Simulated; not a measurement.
# Fe2O2, r2SCAN: a self-consistent calculation at fixed positions

Program: an electronic-structure code (development build), plane waves with its own PAW datasets. The cell is a known structure type with other elements put in, at an estimated volume. It was generated, and needn't be a real material.

## Input

Lengths are in Å, energies in eV and positions fractional. Keys for the starting density, mixing and convergence are left out.

```yaml
crystal:
  lattice:
    - [4.36340376, 2.18170188, 2.18170188]
    - [2.18170188, 4.36340376, 2.18170188]
    - [2.18170188, 2.18170188, 4.36340376]
  atoms:
    - { symbol: Fe, position: [0.0, 0.0, 0.0], spin: 4.0 }
    - { symbol: Fe, position: [0.5, 0.5, 0.5], spin: 4.0 }
    - { symbol: O, position: [0.25, 0.25, 0.25] }
    - { symbol: O, position: [0.75, 0.75, 0.75] }
kpoints:
  mp_grid: { grid: [7, 7, 7], shift: [0.0, 0.0, 0.0] }
magnetization:
  spin_polarized: true
scf:
  occupations: { method: fermi_dirac, width: 0.0282 }
hamiltonian:
  pseudopotentials: { kind: paw }
  xc: r2scan
basis:
  ecutwfc: 500
```

## Result

- Free energy: -10108.5442 eV per cell, -2527.1360 eV per atom (its zero depends on the PAW datasets)
- Energy extrapolated to zero smearing: -10108.5416 eV per cell
- Valence electrons: 44
- k-points at the start of the run: 44
- Spin: collinear
- Total spin moment of the cell: about 8.0 μB

Electrons near each atom are the smooth valence density's integral over a sphere (radii in Å: Fe 1.40, O 0.95). The spheres may overlap, only waves up to 11 Å⁻¹ are summed, and the values aren't ionic charges. The spin moments are the program's own, from other spheres that don't overlap.

| Atom | Electrons | Spin moment, μB |
|---|---|---|
| Fe 1 | 15.30 | 3.54 |
| Fe 2 | 15.30 | 3.54 |
| O 3 | 5.73 | 0.28 |
| O 4 | 5.73 | 0.28 |

Long-wave Fourier components of the smooth valence density, as its integral over the cell times exp(-iG·r), in electrons:

| h k l | d, Å | Re | Im |
|---|---|---|---|
| 0 1 1 | 2.519 | 12.5 | 0.00 |
| 2 2 2 | 2.519 | 12.4 | 0.00 |
| 1 0 1 | 2.519 | 12.5 | 0.00 |
| 1 1 0 | 2.519 | 12.5 | 0.00 |
| 1 1 2 | 2.182 | 25.1 | 0.00 |
| 1 2 1 | 2.182 | 25.1 | 0.00 |
| 2 1 1 | 2.182 | 25.1 | 0.00 |
| 2 3 3 | 1.543 | 16.2 | 0.00 |
| 1 0 -1 | 1.543 | 16.5 | 0.00 |
| 1 -1 0 | 1.543 | 16.5 | 0.00 |
| 3 2 3 | 1.543 | 16.2 | 0.00 |
| 3 3 2 | 1.543 | 16.2 | 0.00 |
| 0 1 -1 | 1.543 | 16.5 | 0.00 |
| 1 3 2 | 1.316 | 7.17 | 0.00 |

This state isn't known to be the ground state.
